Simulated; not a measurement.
# Pd5ZnSe, BLYP with spin-orbit coupling: a self-consistent calculation at fixed positions

Program: an electronic-structure code (development build), plane waves with its own PAW datasets. The cell is strained, with displaced atoms. It was generated, and needn't be a real material.

## Input

Lengths are in Å, energies in eV and positions fractional. Keys for the starting density, mixing and convergence are left out.

```yaml
crystal:
  lattice:
    - [4.000852, -0.021425, -0.038823]
    - [-0.021425, 3.962933, 0.023225]
    - [-0.068187, 0.040792, 6.840711]
  atoms:
    - { symbol: Pd, position: [0.505662, 0.014083, 0.719895], spin: 1, spin_axis: [-0.00997, 0.00596, 0.99993] }
    - { symbol: Pd, position: [0.010398, 0.50049, 0.724912], spin: 1, spin_axis: [-0.00997, 0.00596, 0.99993] }
    - { symbol: Pd, position: [0.509383, 0.988976, 0.278374], spin: 1, spin_axis: [-0.00997, 0.00596, 0.99993] }
    - { symbol: Pd, position: [0.987477, 0.512406, 0.274332], spin: 1, spin_axis: [-0.00997, 0.00596, 0.99993] }
    - { symbol: Pd, position: [0.002638, 0.996697, 0.000728], spin: 1, spin_axis: [-0.00997, 0.00596, 0.99993] }
    - { symbol: Zn, position: [0.494998, 0.491856, 0.998993] }
    - { symbol: Se, position: [0.00804, 0.004695, 0.510387] }
kpoints:
  mp_grid: { grid: [5, 5, 3], shift: [0.5, 0.5, 0.0] }
magnetization:
  noncollinear: true
  spin_orbit: true
scf:
  occupations: { method: gaussian, width: 0.0626 }
hamiltonian:
  pseudopotentials: { kind: paw_fr }
  xc: blyp
basis:
  ecutwfc: 420
```

## Result

- Free energy: -43758.5320 eV per cell, -6251.2189 eV per atom (its zero depends on the PAW datasets)
- Energy extrapolated to zero smearing: -43758.5301 eV per cell
- Valence electrons: 118
- k-points at the start of the run: 75
- Spin: spinor wavefunctions, with every site's spin moment under 0.01 μB

Electrons near each atom are the smooth valence density's integral over a sphere (radii in Å: Pd 1.40, Zn 1.40, Se 1.40). The spheres may overlap, only waves up to 11 Å⁻¹ are summed, and the values aren't ionic charges.

| Atom | Electrons |
|---|---|
| Pd 1 | 17.47 |
| Pd 2 | 17.49 |
| Pd 3 | 17.41 |
| Pd 4 | 17.43 |
| Pd 5 | 17.37 |
| Zn 6 | 11.32 |
| Se 7 | 15.49 |

Long-wave Fourier components of the smooth valence density, as its integral over the cell times exp(-iG·r), in electrons:

| h k l | d, Å | Re | Im |
|---|---|---|---|
| 0 0 1 | 6.839 | 1.85 | 0.89 |
| 1 0 0 | 4.000 | 16.8 | 0.34 |
| 0 1 0 | 3.963 | 16.7 | 0.29 |
| 1 0 -1 | 3.483 | -9.32 | -0.81 |
| 0 1 1 | 3.446 | -5.58 | 0.62 |
| 1 0 1 | 3.424 | -4.93 | 0.51 |
| 0 0 2 | 3.420 | -14.8 | -1.91 |
| 0 1 -1 | 3.411 | -11.5 | -0.52 |
| 1 -1 0 | 2.830 | -14.5 | -1.01 |
| 1 1 0 | 2.800 | -14.5 | 1.89 |
| 1 -1 -1 | 2.636 | 15.7 | -0.83 |
| 1 0 -2 | 2.625 | 12.6 | -0.61 |
| 0 1 2 | 2.604 | 11.9 | -2.66 |
| 1 1 -1 | 2.596 | 17.1 | 0.37 |

This state isn't known to be the ground state.
